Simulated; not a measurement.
# LuMn6Ge6, r2SCAN: a self-consistent calculation at fixed positions

Program: an electronic-structure code (development build), plane waves with its own PAW datasets. The cell is strained, with displaced atoms. It was generated, and needn't be a real material.

## Input

Lengths are in Å, energies in eV and positions fractional. Keys for the starting density, mixing and convergence are left out.

```yaml
crystal:
  lattice:
    - [2.638343, 4.561135, 0.00185]
    - [-2.628134, 4.555241, 0.028598]
    - [-0.041751, 0.027439, 8.228277]
  atoms:
    - { symbol: Lu, position: [0.990948, 0.007619, 0.995342] }
    - { symbol: Mn, position: [0.50928, 0.483978, 0.252974] }
    - { symbol: Mn, position: [0.496091, 0.000913, 0.256839] }
    - { symbol: Mn, position: [0.011241, 0.495041, 0.246189] }
    - { symbol: Mn, position: [0.004943, 0.498217, 0.759712] }
    - { symbol: Mn, position: [0.515573, 0.994627, 0.754479] }
    - { symbol: Mn, position: [0.494155, 0.494025, 0.75061] }
    - { symbol: Ge, position: [0.324955, 0.338945, 0.501031] }
    - { symbol: Ge, position: [0.672755, 0.660461, 0.498398] }
    - { symbol: Ge, position: [0.324378, 0.335684, 0.998427] }
    - { symbol: Ge, position: [0.658193, 0.674316, 0.000707] }
    - { symbol: Ge, position: [0.0121, 0.997574, 0.339552] }
    - { symbol: Ge, position: [0.991685, 0.007694, 0.654338] }
kpoints:
  mp_grid: { grid: [4, 4, 3], shift: [0.0, 0.5, 0.0] }
magnetization:
  spin_polarized: false
scf:
  occupations: { method: fermi_dirac }
  lower_state_search: "off"
hamiltonian:
  pseudopotentials: { kind: paw }
  xc: r2scan
basis:
  ecutwfc: 500
```

## Result

- Free energy: -63983.2560 eV per cell, -4921.7889 eV per atom (its zero depends on the PAW datasets)
- Energy extrapolated to zero smearing: -63982.9096 eV per cell
- Valence electrons: 199
- k-points at the start of the run: 24
- Spin: not polarised

Electrons near each atom are the smooth valence density's integral over a sphere (radii in Å: Lu 1.40, Mn 1.40, Ge 1.40). The spheres may overlap, only waves up to 11 Å⁻¹ are summed, and the values aren't ionic charges.

| Atom | Electrons |
|---|---|
| Lu 1 | 22.88 |
| Mn 2 | 14.69 |
| Mn 3 | 14.70 |
| Mn 4 | 14.71 |
| Mn 5 | 14.71 |
| Mn 6 | 14.71 |
| Mn 7 | 14.69 |
| Ge 8 | 13.08 |
| Ge 9 | 13.05 |
| Ge 10 | 13.25 |
| Ge 11 | 13.20 |
| Ge 12 | 13.00 |
| Ge 13 | 12.99 |

Long-wave Fourier components of the smooth valence density, as its integral over the cell times exp(-iG·r), in electrons:

| h k l | d, Å | Re | Im |
|---|---|---|---|
| 0 0 1 | 8.228 | 9.78 | 0.42 |
| 1 0 0 | 4.565 | -3.61 | 0.10 |
| 1 1 0 | 4.558 | -5.11 | 1.95 |
| 0 1 0 | 4.556 | -4.91 | -2.99 |
| 0 0 2 | 4.114 | -17.1 | 4.26 |
| 0 1 1 | 4.006 | 6.91 | -0.08 |
| 1 0 -1 | 4.001 | 9.79 | 0.31 |
| 1 1 1 | 3.998 | 4.22 | 0.75 |
| 1 0 1 | 3.982 | 6.32 | 1.10 |
| 1 1 -1 | 3.976 | 8.33 | 0.04 |
| 0 1 -1 | 3.965 | 8.02 | -0.64 |
| 0 1 2 | 3.072 | 10.2 | 2.08 |
| 1 0 -2 | 3.064 | 10.9 | 1.18 |
| 1 1 2 | 3.064 | 11.1 | -3.50 |

This state isn't known to be the ground state.
